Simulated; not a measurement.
# YB2Ir3, BLYP: a self-consistent calculation at fixed positions

Program: an electronic-structure code (development build), plane waves with its own PAW datasets. The cell is a known structure type with other elements put in, at an estimated volume. It was generated, and needn't be a real material.

## Input

Lengths are in Å, energies in eV and positions fractional. Keys for the starting density, mixing and convergence are left out.

```yaml
crystal:
  lattice:
    - [5.49590629, 0.0, 0.0]
    - [-2.74795265, 4.7595995, 0.0]
    - [0.0, 0.0, 3.03623532]
  atoms:
    - { symbol: "Y", position: [0.0, 0.0, 0.0] }
    - { symbol: B, position: [0.3333, 0.6667, 0.0] }
    - { symbol: B, position: [0.6666, 0.3333, 0.0] }
    - { symbol: Ir, position: [0.5, 0.0, 0.5] }
    - { symbol: Ir, position: [0.5, 0.5, 0.5] }
    - { symbol: Ir, position: [0.0, 0.5, 0.5] }
kpoints:
  mp_grid: { grid: [4, 4, 6], shift: [0.0, 0.0, 0.0] }
magnetization:
  spin_polarized: false
scf:
  occupations: { method: fermi_dirac }
  lower_state_search: "off"
hamiltonian:
  pseudopotentials: { kind: paw }
  xc: blyp
basis:
  ecutwfc: 420
```

## Result

- Free energy: -40059.5956 eV per cell, -6676.5993 eV per atom (its zero depends on the PAW datasets)
- Energy extrapolated to zero smearing: -40059.5496 eV per cell
- Valence electrons: 68
- k-points at the start of the run: 28
- Spin: not polarised

Electrons near each atom are the smooth valence density's integral over a sphere (radii in Å: Y 1.40, B 1.15, Ir 1.40). The spheres may overlap, only waves up to 11 Å⁻¹ are summed, and the values aren't ionic charges.

| Atom | Electrons |
|---|---|
| Y 1 | 8.99 |
| B 2 | 3.28 |
| B 3 | 3.28 |
| Ir 4 | 16.39 |
| Ir 5 | 16.39 |
| Ir 6 | 16.39 |

Long-wave Fourier components of the smooth valence density, as its integral over the cell times exp(-iG·r), in electrons:

| h k l | d, Å | Re | Im |
|---|---|---|---|
| 0 1 0 | 4.760 | -7.91 | 0.00 |
| 1 0 0 | 4.760 | -7.91 | 0.00 |
| 1 -1 0 | 4.760 | -7.91 | 0.00 |
| 0 0 1 | 3.036 | -22.1 | 0.00 |
| 1 1 0 | 2.748 | -2.19 | 0.00 |
| 1 -2 0 | 2.748 | -2.19 | 0.00 |
| 2 -1 0 | 2.748 | -2.19 | 0.00 |
| 0 1 1 | 2.560 | 11.5 | 0.00 |
| 0 1 -1 | 2.560 | 11.5 | 0.00 |
| 1 0 1 | 2.560 | 11.5 | 0.00 |
| 1 0 -1 | 2.560 | 11.5 | 0.00 |
| 1 -1 1 | 2.560 | 11.5 | 0.00 |
| 1 -1 -1 | 2.560 | 11.5 | 0.00 |
| 0 2 0 | 2.380 | 25.5 | 0.00 |

This state isn't known to be the ground state.
